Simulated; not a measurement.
# As2Mn2Yb, PBEsol: a self-consistent calculation at fixed positions

Program: an electronic-structure code (development build), plane waves with its own PAW datasets. The cell is strained, with displaced atoms. It was generated, and needn't be a real material.

## Input

Lengths are in Å, energies in eV and positions fractional. Keys for the starting density, mixing and convergence are left out.

```yaml
crystal:
  lattice:
    - [2.231994, 3.786227, -0.049413]
    - [-2.10534, 3.713103, 0.008625]
    - [-0.095641, -0.038806, 7.047352]
  atoms:
    - { symbol: As, position: [0.337968, 0.360699, 0.288293] }
    - { symbol: As, position: [0.644612, 0.683602, 0.737413] }
    - { symbol: Mn, position: [0.348076, 0.325089, 0.627734] }
    - { symbol: Mn, position: [0.656086, 0.650976, 0.37627] }
    - { symbol: Yb, position: [0.998235, 0.985506, 0.973518] }
kpoints:
  mp_grid: { grid: [5, 5, 3], shift: [0.0, 0.5, 0.5] }
magnetization:
  spin_polarized: false
scf:
  occupations: { method: gaussian, width: 0.0483 }
  lower_state_search: "off"
hamiltonian:
  pseudopotentials: { kind: paw }
  xc: pbesol
basis:
  ecutwfc: 420
```

## Result

- Free energy: -31039.3171 eV per cell, -6207.8634 eV per atom (its zero depends on the PAW datasets)
- Energy extrapolated to zero smearing: -31039.3108 eV per cell
- Valence electrons: 84
- k-points at the start of the run: 38
- Spin: not polarised

Electrons near each atom are the smooth valence density's integral over a sphere (radii in Å: As 1.40, Mn 1.40, Yb 1.40). The spheres may overlap, only waves up to 11 Å⁻¹ are summed, and the values aren't ionic charges.

| Atom | Electrons |
|---|---|
| As 1 | 14.15 |
| As 2 | 14.15 |
| Mn 3 | 14.31 |
| Mn 4 | 14.26 |
| Yb 5 | 21.93 |

Long-wave Fourier components of the smooth valence density, as its integral over the cell times exp(-iG·r), in electrons:

| h k l | d, Å | Re | Im |
|---|---|---|---|
| 0 0 1 | 7.045 | -2.30 | 4.25 |
| 1 0 0 | 3.808 | -7.99 | -0.34 |
| 1 1 0 | 3.748 | -0.21 | 2.05 |
| 0 1 0 | 3.699 | -5.70 | 2.43 |
| 0 0 2 | 3.523 | -4.05 | 9.25 |
| 1 0 -1 | 3.391 | 32.5 | -0.07 |
| 1 1 -1 | 3.323 | 19.8 | 0.49 |
| 1 0 1 | 3.311 | 23.3 | 2.93 |
| 0 1 1 | 3.299 | 22.3 | 9.30 |
| 1 1 1 | 3.295 | 29.0 | 0.78 |
| 0 1 -1 | 3.251 | 31.3 | -2.88 |
| 1 0 -2 | 2.624 | 35.0 | -3.48 |
| 1 1 -2 | 2.580 | 9.55 | -3.99 |
| 0 1 2 | 2.574 | 11.0 | 1.22 |

This state isn't known to be the ground state.
